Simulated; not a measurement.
# ScCo2Sn, LDA: a self-consistent calculation at fixed positions

Program: an electronic-structure code (development build), plane waves with its own PAW datasets. The cell is a known structure type with other elements put in, then strained and with its atoms displaced. It was generated, and needn't be a real material.

## Input

Lengths are in Å, energies in eV and positions fractional. Keys for the starting density, mixing and convergence are left out.

```yaml
crystal:
  lattice:
    - [-0.017221, 3.079087, 3.083099]
    - [3.092001, -0.006267, 3.072144]
    - [3.130018, 3.106149, -0.044283]
  atoms:
    - { symbol: Sc, position: [0.00995, 0.975324, 0.993244] }
    - { symbol: Co, position: [0.247904, 0.25778, 0.237903] }
    - { symbol: Co, position: [0.79455, 0.719646, 0.750707] }
    - { symbol: Sn, position: [0.514545, 0.478369, 0.488852] }
kpoints:
  mp_grid: { grid: [5, 5, 5], shift: [0.0, 0.0, 0.0] }
magnetization:
  spin_polarized: false
scf:
  occupations: { method: fermi_dirac }
  lower_state_search: "off"
hamiltonian:
  pseudopotentials: { kind: paw }
  xc: lda
basis:
  ecutwfc: 420
```

## Result

- Free energy: -18095.7459 eV per cell, -4523.9365 eV per atom (its zero depends on the PAW datasets)
- Energy extrapolated to zero smearing: -18095.6817 eV per cell
- Valence electrons: 59
- k-points at the start of the run: 63
- Spin: not polarised

Electrons near each atom are the smooth valence density's integral over a sphere (radii in Å: Sc 1.40, Co 1.39, Sn 1.40). The spheres may overlap, only waves up to 11 Å⁻¹ are summed, and the values aren't ionic charges.

| Atom | Electrons |
|---|---|
| Sc 1 | 9.81 |
| Co 2 | 16.80 |
| Co 3 | 16.80 |
| Sn 4 | 12.50 |

Long-wave Fourier components of the smooth valence density, as the integral over the cell of the density times exp(-iG·r), in electrons:

| h k l | d, Å | Re | Im |
|---|---|---|---|
| 0 0 1 | 3.627 | -0.96 | -0.31 |
| 1 0 0 | 3.585 | 1.95 | -0.14 |
| 0 1 0 | 3.569 | -5.36 | -0.37 |
| 1 1 1 | 3.559 | -3.92 | -0.03 |
| 0 1 1 | 3.119 | -10.9 | 0.29 |
| 1 1 0 | 3.099 | -10.8 | 2.61 |
| 1 0 1 | 3.096 | -10.2 | 2.16 |
| 1 0 -1 | 2.218 | 30.9 | -4.93 |
| 1 1 2 | 2.204 | 30.9 | 2.07 |
| 0 1 -1 | 2.202 | 30.8 | 1.62 |
| 1 -1 0 | 2.190 | 29.6 | -6.33 |
| 1 2 1 | 2.179 | 30.4 | 3.62 |
| 2 1 1 | 2.179 | 30.1 | -2.74 |
| 0 1 2 | 1.893 | -0.26 | -0.31 |

This state isn't known to be the ground state. Spin polarisation was switched off, and a magnetic state may lie much lower.
